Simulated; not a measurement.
# OCH2, r2SCAN: a self-consistent calculation at fixed positions

Program: an electronic-structure code (development build), plane waves with its own PAW datasets. The system is an isolated atom, molecule or cluster in a periodic box.

## Input

Lengths are in Å, energies in eV and positions fractional. Keys for the starting density, mixing and convergence are left out.

```yaml
crystal:
  lattice:
    - [11.394454, 0.0, 0.0]
    - [0.0, 12.010366, 0.0]
    - [0.0, 0.0, 11.839348]
  atoms:
    - { symbol: O, position: [0.551052787, 0.425924453, 0.432076897] }
    - { symbol: C, position: [0.48723023, 0.491199119, 0.489524604] }
    - { symbol: H, position: [0.448947213, 0.460577737, 0.567923103] }
    - { symbol: H, position: [0.470423993, 0.574075547, 0.460527136] }
kpoints:
  mp_grid: { grid: [1, 1, 1], shift: [0.0, 0.0, 0.0] }
magnetization:
  spin_polarized: false
scf:
  occupations: { method: fermi_dirac }
  lower_state_search: "off"
hamiltonian:
  pseudopotentials: { kind: paw }
  xc: r2scan
basis:
  ecutwfc: 500
```

## Result

- Free energy: -850.4777 eV per cell, -212.6194 eV per atom (its zero depends on the PAW datasets)
- Energy extrapolated to zero smearing: -850.4777 eV per cell
- Valence electrons: 12
- k-points at the start of the run: 1
- Spin: not polarised

Electrons near each atom are the smooth valence density's integral over a sphere (radii in Å: O 0.95, C 1.06, H 0.66). The spheres may overlap, only waves up to 11 Å⁻¹ are summed, and the values aren't ionic charges.

| Atom | Electrons |
|---|---|
| O 1 | 5.83 |
| C 2 | 4.83 |
| H 3 | 0.89 |
| H 4 | 0.91 |

Long-wave Fourier components of the smooth valence density, as its integral over the cell times exp(-iG·r), in electrons:

| h k l | d, Å | Re | Im |
|---|---|---|---|
| 0 1 0 | 12.010 | -10.9 | -2.80 |
| 0 0 1 | 11.839 | -11.0 | -2.65 |
| 1 0 0 | 11.395 | -11.2 | 1.21 |
| 0 1 1 | 8.431 | 9.01 | 4.79 |
| 0 1 -1 | 8.431 | 10.9 | 0.17 |
| 1 1 0 | 8.266 | 11.1 | 1.58 |
| 1 -1 0 | 8.266 | 9.34 | -3.59 |
| 1 0 1 | 8.210 | 11.2 | 1.43 |
| 1 0 -1 | 8.210 | 9.45 | -3.50 |
| 1 1 1 | 6.778 | -10.0 | -3.97 |
| 1 1 -1 | 6.778 | -10.2 | 1.10 |
| 1 -1 1 | 6.778 | -10.2 | 1.38 |
| 1 -1 -1 | 6.778 | -6.96 | 4.90 |
| 0 2 0 | 6.005 | 7.95 | 4.70 |

This state isn't known to be the ground state.
